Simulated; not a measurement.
# Ni3La, PBE0: a self-consistent calculation at fixed positions

Program: an electronic-structure code (development build), plane waves with its own PAW datasets. The cell is a known structure type with other elements put in, at an estimated volume. It was generated, and needn't be a real material.

## Input

Lengths are in Å, energies in eV and positions fractional. Keys for the starting density, mixing and convergence are left out.

```yaml
crystal:
  lattice:
    - [0.0, 3.48384, 3.48384]
    - [3.48384, 0.0, 3.48384]
    - [3.48384, 3.48384, 0.0]
  atoms:
    - { symbol: Ni, position: [0.25, 0.25, 0.25] }
    - { symbol: Ni, position: [0.75, 0.75, 0.75] }
    - { symbol: Ni, position: [0.5, 0.5, 0.5] }
    - { symbol: La, position: [0.0, 0.0, 0.0] }
kpoints:
  mp_grid: { grid: [3, 3, 3], shift: [0, 0, 0] }
magnetization:
  spin_polarized: false
scf:
  occupations: { method: fermi_dirac }
hamiltonian:
  pseudopotentials: { kind: paw }
  xc: pbe0
basis:
  ecutwfc: 420
```

## Result

The hybrid ran on the mesh above. Its free energy and density were then corrected to a 5×5×5 mesh, by adding the change that a PBE run showed between the two meshes.

- Free energy: -23764.8223 eV per cell, -5941.2056 eV per atom (its zero depends on the PAW datasets)
- Valence electrons: 65
- k-points at the start of the run: 4
- Spin: not polarised

Electrons near each atom are the smooth valence density's integral over a sphere (radii in Å: Ni 1.38, La 1.40). The spheres may overlap, only waves up to 11 Å⁻¹ are summed, and the values aren't ionic charges.

| Atom | Electrons |
|---|---|
| Ni 1 | 17.25 |
| Ni 2 | 17.25 |
| Ni 3 | 17.11 |
| La 4 | 8.04 |

Long-wave Fourier components of the smooth valence density, as the integral over the cell of the density times exp(-iG·r), in electrons:

| h k l | d, Å | Re | Im |
|---|---|---|---|
| 0 1 0 | 4.023 | -9.42 | 0.00 |
| 1 0 0 | 4.023 | -9.42 | 0.00 |
| 1 1 1 | 4.023 | -9.42 | 0.00 |
| 0 0 1 | 4.023 | -9.42 | 0.00 |
| 0 1 1 | 3.484 | -9.68 | 0.00 |
| 1 0 1 | 3.484 | -9.68 | 0.00 |
| 1 1 0 | 3.484 | -9.68 | 0.00 |
| 1 2 1 | 2.463 | 39.4 | 0.00 |
| 2 1 1 | 2.463 | 39.4 | 0.00 |
| 0 1 -1 | 2.463 | 39.4 | 0.00 |
| 1 0 -1 | 2.463 | 39.4 | 0.00 |
| 1 1 2 | 2.463 | 39.4 | 0.00 |
| 1 -1 0 | 2.463 | 39.4 | 0.00 |
| 1 2 2 | 2.101 | -9.26 | 0.00 |

This state isn't known to be the ground state. Spin polarisation was switched off, and a magnetic state may lie much lower.
